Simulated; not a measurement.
# In3Re3Er3, PBE +U: a self-consistent calculation at fixed positions

Program: an electronic-structure code (development build), plane waves with its own PAW datasets. The cell is a known structure type with other elements put in, then strained and with its atoms displaced. It was generated, and needn't be a real material.

## Input

Lengths are in Å, energies in eV and positions fractional. Keys for the starting density, mixing and convergence are left out.

```yaml
crystal:
  lattice:
    - [7.756605, -0.004275, -0.000671]
    - [-3.882005, 6.724729, 0.000322]
    - [-0.000336, -8.0e-06, 3.886613]
  atoms:
    - { symbol: In, position: [0.22367, 0.960169, 0.005072] }
    - { symbol: In, position: [0.74313, 0.74498, 0.92165] }
    - { symbol: In, position: [0.985833, 0.264188, 0.047586] }
    - { symbol: Re, position: [0.006451, 0.016342, 0.510931], spin: 2.0 }
    - { symbol: Er, position: [0.633516, 0.016648, 0.53996], spin: 3.0 }
    - { symbol: Er, position: [0.352994, 0.328254, 0.513073], spin: 3.0 }
    - { symbol: Er, position: [0.976424, 0.575426, 0.482796], spin: 3.0 }
    - { symbol: Re, position: [0.36341, 0.71031, 0.068019], spin: 2.0 }
    - { symbol: Re, position: [0.606314, 0.292259, 0.954162], spin: 2.0 }
kpoints:
  mp_grid: { grid: [3, 3, 5], shift: [0.5, 0.0, 0.0] }
magnetization:
  spin_polarized: true
scf:
  occupations: { method: cold, width: 0.2619 }
hamiltonian:
  pseudopotentials: { kind: paw }
  xc: pbe
  hubbard:
    projectors: all-electron-ortho-atomic
    sites:
      - { species: Er, l: f, u_eff: 5.48 }
      - { species: Re, l: d, u_eff: 2.14 }
basis:
  ecutwfc: 420
```

## Result

- Free energy: -85645.7020 eV per cell, -9516.1891 eV per atom (its zero depends on the PAW datasets)
- Energy extrapolated to zero smearing: -85645.7137 eV per cell
- Valence electrons: 150
- k-points at the start of the run: 23
- Spin: collinear
- Total spin moment of the cell: about 12.1 μB

Electrons near each atom are the smooth valence density's integral over a sphere (radii in Å: In 1.40, Re 1.40, Er 1.40). The spheres may overlap, only waves up to 11 Å⁻¹ are summed, and the values aren't ionic charges. The spin moments are the program's own, from other spheres that don't overlap.

| Atom | Electrons | Spin moment, μB |
|---|---|---|
| In 1 | 11.77 | -0.01 |
| In 2 | 11.60 | -0.01 |
| In 3 | 11.67 | -0.01 |
| Re 4 | 13.86 | 0.08 |
| Er 5 | 20.01 | 2.98 |
| Er 6 | 20.06 | 2.99 |
| Er 7 | 19.78 | 2.97 |
| Re 8 | 13.41 | 1.76 |
| Re 9 | 13.58 | 0.56 |

Long-wave Fourier components of the smooth valence density, as its integral over the cell times exp(-iG·r), in electrons:

| h k l | d, Å | Re | Im |
|---|---|---|---|
| 0 1 0 | 6.723 | 8.93 | -9.02 |
| 1 -1 0 | 6.722 | -2.32 | -1.90 |
| 1 0 0 | 6.715 | 1.36 | 0.71 |
| 0 0 1 | 3.887 | -14.2 | 4.49 |
| 1 -2 0 | 3.882 | 6.94 | 24.0 |
| 1 1 0 | 3.879 | -9.96 | 15.6 |
| 2 -1 0 | 3.878 | -6.15 | -18.2 |
| 1 -1 -1 | 3.365 | -8.44 | -6.92 |
| 0 1 -1 | 3.365 | -2.93 | 4.71 |
| 0 1 1 | 3.365 | 1.69 | 15.6 |
| 1 -1 1 | 3.365 | 0.18 | 5.02 |
| 1 0 -1 | 3.364 | 1.42 | 4.82 |
| 1 0 1 | 3.364 | -18.8 | -8.34 |
| 0 2 0 | 3.361 | -0.76 | 0.45 |

A later search on this cell and these settings reached a lower state, so the state above isn't the ground state. An open f shell has many self-consistent states, and a run often ends in a higher one.
